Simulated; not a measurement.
# C2H2, r2SCAN: a self-consistent calculation at fixed positions

Program: an electronic-structure code (development build), plane waves with its own PAW datasets. The system is an isolated atom, molecule or cluster in a periodic box.

## Input

Lengths are in Å, energies in eV and positions fractional. Keys for the starting density, mixing and convergence are left out.

```yaml
crystal:
  lattice:
    - [11.980361, 0.0, 0.0]
    - [0.0, 11.556425, 0.0]
    - [0.0, 0.0, 12.390877]
  atoms:
    - { symbol: C, position: [0.477432282, 0.53042064, 0.470521482] }
    - { symbol: C, position: [0.534662401, 0.479599083, 0.542771576] }
    - { symbol: H, position: [0.420015976, 0.564576172, 0.406100646] }
    - { symbol: H, position: [0.579984024, 0.435423828, 0.593899354] }
kpoints:
  mp_grid: { grid: [1, 1, 1], shift: [0.0, 0.0, 0.0] }
magnetization:
  spin_polarized: false
scf:
  occupations: { method: fermi_dirac, width: 0.0239 }
  lower_state_search: "off"
hamiltonian:
  pseudopotentials: { kind: paw }
  xc: r2scan
basis:
  ecutwfc: 500
```

## Result

- Free energy: -532.2950 eV per cell, -133.0738 eV per atom (its zero depends on the PAW datasets)
- Energy extrapolated to zero smearing: -532.2950 eV per cell
- Valence electrons: 10
- k-points at the start of the run: 1
- Spin: not polarised

Electrons near each atom are the smooth valence density's integral over a sphere (radii in Å: C 1.06, H 0.66). The spheres may overlap, only waves up to 11 Å⁻¹ are summed, and the values aren't ionic charges.

| Atom | Electrons |
|---|---|
| C 1 | 4.26 |
| C 2 | 4.41 |
| H 3 | 0.78 |
| H 4 | 0.98 |

Long-wave Fourier components of the smooth valence density, as its integral over the cell times exp(-iG·r), in electrons:

| h k l | d, Å | Re | Im |
|---|---|---|---|
| 0 0 1 | 12.391 | -9.19 | 0.33 |
| 1 0 0 | 11.980 | -9.31 | 0.30 |
| 0 1 0 | 11.556 | -9.37 | 0.25 |
| 1 0 1 | 8.613 | 7.88 | -0.57 |
| 1 0 -1 | 8.613 | 9.26 | 0.03 |
| 0 1 1 | 8.451 | 9.19 | -0.57 |
| 0 1 -1 | 8.451 | 8.06 | 0.08 |
| 1 1 0 | 8.318 | 9.21 | -0.54 |
| 1 -1 0 | 8.318 | 8.26 | -0.05 |
| 1 1 1 | 6.906 | -8.34 | 0.81 |
| 1 1 -1 | 6.906 | -8.59 | 0.20 |
| 1 -1 1 | 6.906 | -6.49 | 0.31 |
| 1 -1 -1 | 6.906 | -8.80 | -0.26 |
| 0 0 2 | 6.195 | 7.09 | -0.55 |

This state isn't known to be the ground state.
